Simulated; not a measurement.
# Li6Sn2In2Si2Ba2, PBE: a self-consistent calculation at fixed positions

Program: an electronic-structure code (development build), plane waves with its own PAW datasets. The cell is a stack of two films. It was generated, and needn't be a real material.

## Input

Lengths are in Å, energies in eV and positions fractional. Keys for the starting density, mixing and convergence are left out.

```yaml
crystal:
  lattice:
    - [4.728331, -0.052289, -0.09904]
    - [0.074205, -7.033515, -0.034778]
    - [-0.249512, 0.061739, 11.78262]
  atoms:
    - { symbol: Li, position: [0.419799, 0.307641, 0.083728] }
    - { symbol: Li, position: [0.959478, 0.836899, 0.289122] }
    - { symbol: Sn, position: [0.381694, 0.846459, 0.111771] }
    - { symbol: Sn, position: [0.908515, 0.345961, 0.260423] }
    - { symbol: In, position: [0.845902, 0.041681, 0.068417] }
    - { symbol: In, position: [0.368018, 0.570328, 0.322644] }
    - { symbol: Li, position: [0.308806, 0.482443, 0.867602] }
    - { symbol: Li, position: [0.308041, 0.948964, 0.851944] }
    - { symbol: Li, position: [0.799201, 0.458601, 0.752633] }
    - { symbol: Li, position: [0.813331, 0.914092, 0.754329] }
    - { symbol: Si, position: [0.289585, 0.27668, 0.654325] }
    - { symbol: Si, position: [0.851296, 0.750857, 0.904152] }
    - { symbol: Ba, position: [0.27116, 0.70128, 0.56282] }
    - { symbol: Ba, position: [0.782027, 0.217307, 0.466651] }
kpoints:
  mp_grid: { grid: [4, 3, 2], shift: [0.0, 0.0, 0.5] }
magnetization:
  spin_polarized: false
scf:
  occupations: { method: fermi_dirac }
  lower_state_search: "off"
hamiltonian:
  pseudopotentials: { kind: paw }
  xc: pbe
basis:
  ecutwfc: 420
```

## Result

- Free energy: -37640.5702 eV per cell, -2688.6122 eV per atom (its zero depends on the PAW datasets)
- Energy extrapolated to zero smearing: -37640.4441 eV per cell
- Valence electrons: 100
- k-points at the start of the run: 12
- Spin: not polarised

Electrons near each atom are the smooth valence density's integral over a sphere (radii in Å: Li 1.40, Sn 1.40, In 1.40, Si 1.40, Ba 1.40). The spheres may overlap, only waves up to 11 Å⁻¹ are summed, and the values aren't ionic charges.

| Atom | Electrons |
|---|---|
| Li 1 | 2.45 |
| Li 2 | 2.54 |
| Sn 3 | 12.21 |
| Sn 4 | 12.36 |
| In 5 | 11.53 |
| In 6 | 11.56 |
| Li 7 | 2.46 |
| Li 8 | 2.54 |
| Li 9 | 2.57 |
| Li 10 | 2.84 |
| Si 11 | 2.97 |
| Si 12 | 3.06 |
| Ba 13 | 7.40 |
| Ba 14 | 7.49 |

Long-wave Fourier components of the smooth valence density, as its integral over the cell times exp(-iG·r), in electrons:

| h k l | d, Å | Re | Im |
|---|---|---|---|
| 0 0 1 | 11.774 | 4.26 | -25.7 |
| 0 1 0 | 7.032 | -0.65 | 2.66 |
| 0 1 -1 | 6.063 | 23.5 | 1.79 |
| 0 1 1 | 6.012 | 15.5 | 10.5 |
| 0 0 2 | 5.887 | -4.82 | -7.86 |
| 1 0 0 | 4.724 | 1.52 | -1.56 |
| 0 1 -2 | 4.535 | 14.2 | 20.8 |
| 0 1 2 | 4.493 | 20.1 | -15.2 |
| 1 0 -1 | 4.450 | -1.72 | 5.11 |
| 1 0 1 | 4.322 | 0.59 | 2.61 |
| 1 1 0 | 3.961 | 23.9 | -3.60 |
| 0 0 3 | 3.925 | 1.38 | -4.60 |
| 1 -1 0 | 3.884 | -15.6 | 23.0 |
| 1 1 -1 | 3.801 | 2.88 | 11.1 |

This state isn't known to be the ground state.
